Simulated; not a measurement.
# Se8FeAg3Er4, PBE: a self-consistent calculation at fixed positions

Program: an electronic-structure code (development build), plane waves with its own PAW datasets. The cell is a crystal's, with a point defect. It was generated, and needn't be a real material.

## Input

Lengths are in Å, energies in eV and positions fractional. Keys for the starting density, mixing and convergence are left out.

```yaml
crystal:
  lattice:
    - [6.86098, -0.005393, 0.103904]
    - [-0.010809, 13.971642, 0.141378]
    - [0.063128, 0.042854, 4.255138]
  atoms:
    - { symbol: Se, position: [0.098114, 0.229485, 0.753602] }
    - { symbol: Se, position: [0.411483, 0.774259, 0.249983] }
    - { symbol: Se, position: [0.608609, 0.273842, 0.231134] }
    - { symbol: Se, position: [0.90554, 0.727517, 0.795086] }
    - { symbol: Fe, position: [0.301227, 0.379906, 0.019487] }
    - { symbol: Ag, position: [0.211047, 0.620838, 0.511256] }
    - { symbol: Ag, position: [0.809944, 0.114053, 0.002994] }
    - { symbol: Ag, position: [0.711395, 0.888635, 0.48092] }
    - { symbol: Se, position: [0.492337, 0.021433, 0.741413] }
    - { symbol: Se, position: [0.012922, 0.974743, 0.235441] }
    - { symbol: Se, position: [0.978986, 0.472565, 0.278207] }
    - { symbol: Se, position: [0.51427, 0.526279, 0.782687] }
    - { symbol: Er, position: [0.297516, 0.123526, 0.249706] }
    - { symbol: Er, position: [0.209529, 0.86616, 0.735615] }
    - { symbol: Er, position: [0.80113, 0.375672, 0.74977] }
    - { symbol: Er, position: [0.71662, 0.631445, 0.261189] }
kpoints:
  mp_grid: { grid: [3, 2, 4], shift: [0.5, 0.5, 0.5] }
magnetization:
  spin_polarized: false
scf:
  occupations: { method: fermi_dirac }
  lower_state_search: "off"
hamiltonian:
  pseudopotentials: { kind: paw }
  xc: pbe
basis:
  ecutwfc: 420
```

## Result

- Free energy: -119363.5919 eV per cell, -7460.2245 eV per atom (its zero depends on the PAW datasets)
- Energy extrapolated to zero smearing: -119362.3145 eV per cell
- Valence electrons: 289
- k-points at the start of the run: 12
- Spin: not polarised

Electrons near each atom are the smooth valence density's integral over a sphere (radii in Å: Se 1.40, Fe 1.40, Ag 1.40, Er 1.40). The spheres may overlap, only waves up to 11 Å⁻¹ are summed, and the values aren't ionic charges.

| Atom | Electrons |
|---|---|
| Se 1 | 15.01 |
| Se 2 | 15.07 |
| Se 3 | 15.02 |
| Se 4 | 15.08 |
| Fe 5 | 14.96 |
| Ag 6 | 17.89 |
| Ag 7 | 17.95 |
| Ag 8 | 17.96 |
| Se 9 | 15.08 |
| Se 10 | 15.13 |
| Se 11 | 15.08 |
| Se 12 | 15.03 |
| Er 13 | 19.92 |
| Er 14 | 19.92 |
| Er 15 | 19.99 |
| Er 16 | 19.96 |

Long-wave Fourier components of the smooth valence density, as its integral over the cell times exp(-iG·r), in electrons:

| h k l | d, Å | Re | Im |
|---|---|---|---|
| 0 1 0 | 13.970 | 3.13 | 3.69 |
| 0 2 0 | 6.985 | 3.38 | -0.94 |
| 1 0 0 | 6.859 | 3.21 | 4.81 |
| 1 -1 0 | 6.162 | -3.05 | -12.9 |
| 1 1 0 | 6.152 | 1.31 | -16.7 |
| 1 -2 0 | 4.899 | 1.83 | -2.27 |
| 1 2 0 | 4.889 | -3.76 | 9.33 |
| 0 3 0 | 4.657 | 3.32 | -1.67 |
| 0 0 1 | 4.253 | 1.61 | -3.12 |
| 0 1 1 | 4.092 | -0.23 | -40.4 |
| 0 1 -1 | 4.046 | 1.37 | -35.0 |
| 1 -3 0 | 3.856 | -0.11 | 26.6 |
| 1 3 0 | 3.849 | 0.36 | 22.0 |
| 0 2 1 | 3.666 | -36.5 | -4.13 |

This state isn't known to be the ground state.
